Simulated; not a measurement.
# Tb6Ca2Pt2, r2SCAN: a self-consistent calculation at fixed positions

Program: an electronic-structure code (development build), plane waves with its own PAW datasets. The cell is a known structure type with other elements put in, at an estimated volume. It was generated, and needn't be a real material.

## Input

Lengths are in Å, energies in eV and positions fractional. Keys for the starting density, mixing and convergence are left out.

```yaml
crystal:
  lattice:
    - [3.90956681, 0.0, 0.0]
    - [1.95478341, -6.20383338, 0.0]
    - [0.0, 0.0, -9.19546766]
  atoms:
    - { symbol: Tb, position: [0.916, 0.168, 0.75] }
    - { symbol: Tb, position: [0.084, 0.832, 0.25] }
    - { symbol: Ca, position: [0.2508, 0.4984, 0.75] }
    - { symbol: Ca, position: [0.7492, 0.5016, 0.25] }
    - { symbol: Tb, position: [0.6245, 0.751, 0.9553] }
    - { symbol: Tb, position: [0.3755, 0.249, 0.4553] }
    - { symbol: Tb, position: [0.3755, 0.249, 0.0447] }
    - { symbol: Tb, position: [0.6245, 0.751, 0.5447] }
    - { symbol: Pt, position: [0.0, 0.0, 0.0] }
    - { symbol: Pt, position: [0.0, 0.0, 0.5] }
kpoints:
  mp_grid: { grid: [5, 3, 2], shift: [0.5, 0.5, 0.5] }
magnetization:
  spin_polarized: true
scf:
  occupations: { method: fermi_dirac }
hamiltonian:
  pseudopotentials: { kind: paw }
  xc: r2scan
basis:
  ecutwfc: 500
```

## Result

- Free energy: -88453.5782 eV per cell, -8845.3578 eV per atom (its zero depends on the PAW datasets)
- Energy extrapolated to zero smearing: -88453.3958 eV per cell
- Valence electrons: 170
- k-points at the start of the run: 15 (the crystal's symmetry wasn't imposed)
- Spin: collinear
- Total spin moment of the cell: about -12.2 μB

Electrons near each atom are the smooth valence density's integral over a sphere (radii in Å: Tb 1.40, Ca 1.40, Pt 1.40). The spheres may overlap, only waves up to 11 Å⁻¹ are summed, and the values aren't ionic charges. The spin moments are the program's own, from other spheres that don't overlap.

| Atom | Electrons | Spin moment, μB |
|---|---|---|
| Tb 1 | 17.17 | -6.01 |
| Tb 2 | 17.17 | -6.01 |
| Ca 3 | 8.83 | 0.01 |
| Ca 4 | 8.83 | 0.01 |
| Tb 5 | 17.14 | -6.02 |
| Tb 6 | 17.14 | -6.02 |
| Tb 7 | 17.14 | 6.06 |
| Tb 8 | 17.14 | 6.06 |
| Pt 9 | 17.77 | 0.00 |
| Pt 10 | 17.77 | 0.00 |

Long-wave Fourier components of the smooth valence density, as its integral over the cell times exp(-iG·r), in electrons:

| h k l | d, Å | Re | Im |
|---|---|---|---|
| 0 1 0 | 6.204 | 31.5 | 0.00 |
| 0 1 1 | 5.143 | 10.1 | 0.00 |
| 0 1 -1 | 5.143 | -10.1 | 0.00 |
| 0 0 2 | 4.598 | 34.5 | -0.01 |
| 1 1 0 | 3.729 | 10.9 | 0.00 |
| 1 0 0 | 3.729 | 10.9 | 0.00 |
| 0 1 2 | 3.694 | 25.9 | 0.01 |
| 0 1 -2 | 3.694 | 25.9 | -0.01 |
| 1 1 1 | 3.455 | 10.4 | 0.00 |
| 1 1 -1 | 3.455 | -10.4 | 0.00 |
| 1 0 1 | 3.455 | -10.4 | 0.00 |
| 1 0 -1 | 3.455 | 10.4 | 0.00 |
| 0 2 0 | 3.102 | -25.2 | 0.00 |
| 0 2 1 | 2.939 | 19.0 | -0.01 |

A later search on this cell and these settings reached a state 5.2 meV per atom lower, so the state above isn't the ground state. An open f shell has many self-consistent states, and a run often ends in a higher one.
